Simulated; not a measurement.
# HF6Li8, PBE: a self-consistent calculation at fixed positions

Program: an electronic-structure code (development build), plane waves with its own PAW datasets. The cell is a slab in vacuum. It was generated, and needn't be a real material.

## Input

Lengths are in Å, energies in eV and positions fractional. Keys for the starting density, mixing and convergence are left out.

```yaml
crystal:
  lattice:
    - [5.458814, 0.0, 0.0]
    - [-2.740865, 15.159579, 0.0]
    - [0.0, 0.0, 19.94953074]
  atoms:
    - { symbol: H, position: [0.875957, 0.763199, 0.51555528] }
    - { symbol: F, position: [0.372481, 0.073499, 0.47340927] }
    - { symbol: F, position: [0.933624, 0.160718, 0.53130296] }
    - { symbol: F, position: [0.648772, 0.617252, 0.51133589] }
    - { symbol: F, position: [0.550487, 0.801313, 0.47450592] }
    - { symbol: F, position: [0.78547, 0.34705, 0.49084715] }
    - { symbol: F, position: [0.107146, 0.875378, 0.51631164] }
    - { symbol: Li, position: [0.374873, 0.635391, 0.47419741] }
    - { symbol: Li, position: [0.619845, 0.217296, 0.46869704] }
    - { symbol: Li, position: [0.456662, 0.504798, 0.49090777] }
    - { symbol: Li, position: [0.713977, 0.055175, 0.50192268] }
    - { symbol: Li, position: [0.941999, 0.574932, 0.52618933] }
    - { symbol: Li, position: [0.497667, 0.371441, 0.47211021] }
    - { symbol: Li, position: [0.082736, 0.439307, 0.52247695] }
    - { symbol: Li, position: [0.731771, 0.924561, 0.50941736] }
kpoints:
  mp_grid: { grid: [4, 2, 1], shift: [0.0, 0.5, 0.0] }
magnetization:
  spin_polarized: false
scf:
  occupations: { method: fermi_dirac }
hamiltonian:
  pseudopotentials: { kind: paw }
  xc: pbe
basis:
  ecutwfc: 420
efield:
  axis: 3
  dipole_correction: true
```

## Result

- Free energy: -6503.7006 eV per cell, -433.5800 eV per atom (its zero depends on the PAW datasets)
- Energy extrapolated to zero smearing: -6503.6304 eV per cell
- Valence electrons: 67
- k-points at the start of the run: 4
- Spin: not polarised

Electrons near each atom are the smooth valence density's integral over a sphere (radii in Å: H 0.66, F 0.96, Li 1.40). The spheres may overlap, only waves up to 11 Å⁻¹ are summed, and the values aren't ionic charges.

| Atom | Electrons |
|---|---|
| H 1 | 0.36 |
| F 2 | 6.62 |
| F 3 | 6.63 |
| F 4 | 6.71 |
| F 5 | 6.58 |
| F 6 | 6.69 |
| F 7 | 6.53 |
| Li 8 | 3.16 |
| Li 9 | 2.40 |
| Li 10 | 3.01 |
| Li 11 | 2.81 |
| Li 12 | 2.86 |
| Li 13 | 3.31 |
| Li 14 | 2.67 |
| Li 15 | 2.34 |

Long-wave Fourier components of the smooth valence density, as its integral over the cell times exp(-iG·r), in electrons:

| h k l | d, Å | Re | Im |
|---|---|---|---|
| 0 0 1 | 19.950 | -65.8 | -0.58 |
| 0 1 0 | 15.160 | 2.16 | 0.48 |
| 0 1 1 | 12.070 | -2.16 | -0.77 |
| 0 1 -1 | 12.070 | -2.01 | -0.36 |
| 0 0 2 | 9.975 | 62.3 | 1.10 |
| 0 1 2 | 8.333 | 2.02 | 1.18 |
| 0 1 -2 | 8.333 | 1.66 | 0.38 |
| 0 2 0 | 7.580 | -0.28 | -1.95 |
| 0 2 1 | 7.086 | 1.28 | 2.31 |
| 0 2 -1 | 7.086 | -0.80 | 1.32 |
| 0 0 3 | 6.650 | -57.0 | -1.52 |
| 0 1 3 | 6.090 | -1.73 | -1.68 |
| 0 1 -3 | 6.090 | -1.09 | -0.53 |
| 0 2 2 | 6.035 | -2.08 | -2.39 |

This state isn't known to be the ground state.
